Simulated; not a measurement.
# LaInPd2, r2SCAN: a self-consistent calculation at fixed positions

Program: an electronic-structure code (development build), plane waves with its own PAW datasets. The cell is a known structure type with other elements put in, then strained and with its atoms displaced. It was generated, and needn't be a real material.

## Input

Lengths are in Å, energies in eV and positions fractional. Keys for the starting density, mixing and convergence are left out.

```yaml
crystal:
  lattice:
    - [0.027245, 3.503908, 3.536169]
    - [3.534436, 0.022737, 3.540677]
    - [3.543409, 3.517388, 0.013765]
  atoms:
    - { symbol: La, position: [0.475502, 0.553106, 0.449271] }
    - { symbol: In, position: [0.076907, 0.016042, 0.903423] }
    - { symbol: Pd, position: [0.276186, 0.265706, 0.245664] }
    - { symbol: Pd, position: [0.722219, 0.767156, 0.752861] }
kpoints:
  mp_grid: { grid: [5, 5, 5], shift: [0.0, 0.0, 0.5] }
magnetization:
  spin_polarized: false
scf:
  occupations: { method: fermi_dirac, width: 0.0195 }
  lower_state_search: "off"
hamiltonian:
  pseudopotentials: { kind: paw }
  xc: r2scan
basis:
  ecutwfc: 500
```

## Result

- Free energy: -25850.4857 eV per cell, -6462.6214 eV per atom (its zero depends on the PAW datasets)
- Energy extrapolated to zero smearing: -25850.4839 eV per cell
- Valence electrons: 60
- k-points at the start of the run: 63
- Spin: not polarised

Electrons near each atom are the smooth valence density's integral over a sphere (radii in Å: La 1.40, In 1.40, Pd 1.40). The spheres may overlap, only waves up to 11 Å⁻¹ are summed, and the values aren't ionic charges.

| Atom | Electrons |
|---|---|
| La 1 | 8.29 |
| In 2 | 11.53 |
| Pd 3 | 17.33 |
| Pd 4 | 17.34 |

Long-wave Fourier components of the smooth valence density, as the integral over the cell of the density times exp(-iG·r), in electrons:

| h k l | d, Å | Re | Im |
|---|---|---|---|
| 1 1 1 | 4.088 | 7.44 | -1.00 |
| 0 0 1 | 4.066 | 2.62 | 3.45 |
| 0 1 0 | 4.052 | 3.80 | 1.01 |
| 1 0 0 | 4.045 | -2.40 | -5.30 |
| 1 1 0 | 3.531 | -13.6 | -3.16 |
| 0 1 1 | 3.525 | -13.5 | 6.73 |
| 1 0 1 | 3.499 | -12.8 | 3.11 |
| 1 2 1 | 2.501 | 28.1 | -4.85 |
| 1 1 2 | 2.496 | 27.0 | 3.11 |
| 2 1 1 | 2.489 | 26.8 | -3.62 |
| 1 0 -1 | 2.489 | 24.8 | -5.91 |
| 0 1 -1 | 2.482 | 26.3 | -7.75 |
| 1 -1 0 | 2.471 | 27.2 | 1.05 |
| 1 2 2 | 2.134 | 0.92 | 2.78 |

This state isn't known to be the ground state.
